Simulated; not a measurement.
# P2I4, a composed functional: a self-consistent calculation at fixed positions

Program: an electronic-structure code (development build), plane waves with its own PAW datasets. The cell is strained, with displaced atoms. It was generated, and needn't be a real material.

## Input

Lengths are in Å, energies in eV and positions fractional. Keys for the starting density, mixing and convergence are left out.

```yaml
crystal:
  lattice:
    - [4.306536, 0.152125, 0.087995]
    - [1.209978, 6.741864, 0.249107]
    - [2.141232, 1.163696, 6.96502]
  atoms:
    - { symbol: P, position: [0.587275, 0.119759, 0.975765] }
    - { symbol: P, position: [0.405037, 0.854583, 0.037989] }
    - { symbol: I, position: [0.41674, 0.232808, 0.657479] }
    - { symbol: I, position: [0.522125, 0.754307, 0.372589] }
    - { symbol: I, position: [0.135414, 0.31465, 0.187989] }
    - { symbol: I, position: [0.823654, 0.674368, 0.832679] }
kpoints:
  mp_grid: { grid: [3, 2, 2], shift: [0, 0, 0] }
magnetization:
  spin_polarized: false
scf:
  occupations: { method: fermi_dirac }
hamiltonian:
  pseudopotentials: { kind: paw }
  xc:
    exchange: pbe
    correlation: pbe
    exx: { coeff: 0.323, omega: 0.232 }
basis:
  ecutwfc: 420
```

## Result

The hybrid ran on the mesh above. Its free energy and density were then corrected to a 5×3×3 mesh, by adding the change that a PBE run showed between the two meshes.

- Free energy: -31587.6241 eV per cell, -5264.6040 eV per atom (its zero depends on the PAW datasets)
- Valence electrons: 78
- k-points at the start of the run: 8
- Spin: not polarised

Electrons near each atom are the smooth valence density's integral over a sphere (radii in Å: P 1.39, I 1.40). The spheres may overlap, only waves up to 11 Å⁻¹ are summed, and the values aren't ionic charges.

| Atom | Electrons |
|---|---|
| P 1 | 4.68 |
| P 2 | 4.84 |
| I 3 | 15.06 |
| I 4 | 15.06 |
| I 5 | 15.10 |
| I 6 | 15.18 |

Long-wave Fourier components of the smooth valence density, as its integral over the cell times exp(-iG·r), in electrons:

| h k l | d, Å | Re | Im |
|---|---|---|---|
| 0 0 1 | 6.880 | 2.29 | 0.55 |
| 0 1 0 | 6.580 | -5.39 | 0.06 |
| 0 1 1 | 5.275 | -1.83 | -0.05 |
| 0 1 -1 | 4.364 | -2.08 | -0.89 |
| 1 0 0 | 4.046 | -13.8 | -2.84 |
| 1 0 1 | 4.009 | 3.52 | 1.30 |
| 1 1 1 | 3.894 | -27.0 | -3.07 |
| 1 1 0 | 3.699 | -32.5 | -5.96 |
| 0 0 2 | 3.440 | -14.4 | 2.39 |
| 0 1 2 | 3.314 | -27.6 | 4.14 |
| 0 2 0 | 3.290 | -35.6 | -2.73 |
| 1 -1 0 | 3.240 | 12.8 | 2.10 |
| 0 2 1 | 3.212 | 24.6 | -0.08 |
| 1 1 2 | 3.146 | 29.0 | 1.18 |

This state isn't known to be the ground state.
